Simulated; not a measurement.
# Cd4As4Na4, PBE with spin-orbit coupling: a self-consistent calculation at fixed positions

Program: an electronic-structure code (development build), plane waves with its own PAW datasets. The cell is strained, with displaced atoms. It was generated, and needn't be a real material.

## Input

Lengths are in Å, energies in eV and positions fractional. Keys for the starting density, mixing and convergence are left out.

```yaml
crystal:
  lattice:
    - [7.635208, 0.002675, -0.006642]
    - [0.001579, 4.493815, -0.005116]
    - [-0.007052, -0.009205, 8.087447]
  atoms:
    - { symbol: Cd, position: [0.324522, 0.743436, 0.080114] }
    - { symbol: Cd, position: [0.136636, 0.275047, 0.600058] }
    - { symbol: Cd, position: [0.881717, 0.750248, 0.421917] }
    - { symbol: Cd, position: [0.647798, 0.271527, 0.930657] }
    - { symbol: As, position: [0.714674, 0.795407, 0.079019] }
    - { symbol: As, position: [0.778868, 0.258491, 0.588167] }
    - { symbol: As, position: [0.249392, 0.776159, 0.38593] }
    - { symbol: As, position: [0.280018, 0.275042, 0.903276] }
    - { symbol: Na, position: [0.507844, 0.706307, 0.662064] }
    - { symbol: Na, position: [0.018726, 0.249814, 0.195501] }
    - { symbol: Na, position: [0.972004, 0.772795, 0.82082] }
    - { symbol: Na, position: [0.490994, 0.253183, 0.309085] }
kpoints:
  mp_grid: { grid: [3, 4, 3], shift: [0.5, 0.0, 0.0] }
magnetization:
  noncollinear: true
  spin_orbit: true
scf:
  occupations: { method: fermi_dirac }
hamiltonian:
  pseudopotentials: { kind: paw_fr }
  xc: pbe
basis:
  ecutwfc: 420
```

## Result

- Free energy: -58403.2618 eV per cell, -4866.9385 eV per atom (its zero depends on the PAW datasets)
- Energy extrapolated to zero smearing: -58403.2520 eV per cell
- Valence electrons: 176
- k-points at the start of the run: 19
- Spin: spinor wavefunctions, with every site's spin moment under 0.01 μB

Electrons near each atom are the smooth valence density's integral over a sphere (radii in Å: Cd 1.40, As 1.40, Na 1.40). The spheres may overlap, only waves up to 11 Å⁻¹ are summed, and the values aren't ionic charges.

| Atom | Electrons |
|---|---|
| Cd 1 | 18.82 |
| Cd 2 | 18.71 |
| Cd 3 | 18.73 |
| Cd 4 | 18.80 |
| As 5 | 14.07 |
| As 6 | 14.04 |
| As 7 | 14.07 |
| As 8 | 14.09 |
| Na 9 | 8.25 |
| Na 10 | 8.26 |
| Na 11 | 8.28 |
| Na 12 | 8.27 |

Long-wave Fourier components of the smooth valence density, as the integral over the cell of the density times exp(-iG·r), in electrons:

| h k l | d, Å | Re | Im |
|---|---|---|---|
| 0 0 1 | 8.087 | 2.06 | -0.49 |
| 1 0 0 | 7.635 | 3.02 | -3.08 |
| 1 0 -1 | 5.557 | -25.7 | -2.35 |
| 1 0 1 | 5.547 | -35.6 | 0.65 |
| 0 1 0 | 4.494 | -3.64 | -0.50 |
| 0 0 2 | 4.044 | 30.8 | -1.27 |
| 0 1 -1 | 3.932 | -28.6 | 6.54 |
| 0 1 1 | 3.924 | 31.7 | -7.29 |
| 1 1 0 | 3.874 | 4.50 | 4.72 |
| 1 -1 0 | 3.872 | 0.77 | 1.95 |
| 2 0 0 | 3.818 | -29.9 | 1.99 |
| 1 0 -2 | 3.576 | -2.95 | 8.69 |
| 1 0 2 | 3.571 | -2.77 | 7.78 |
| 1 1 -1 | 3.498 | 3.93 | 10.6 |

This state isn't known to be the ground state.
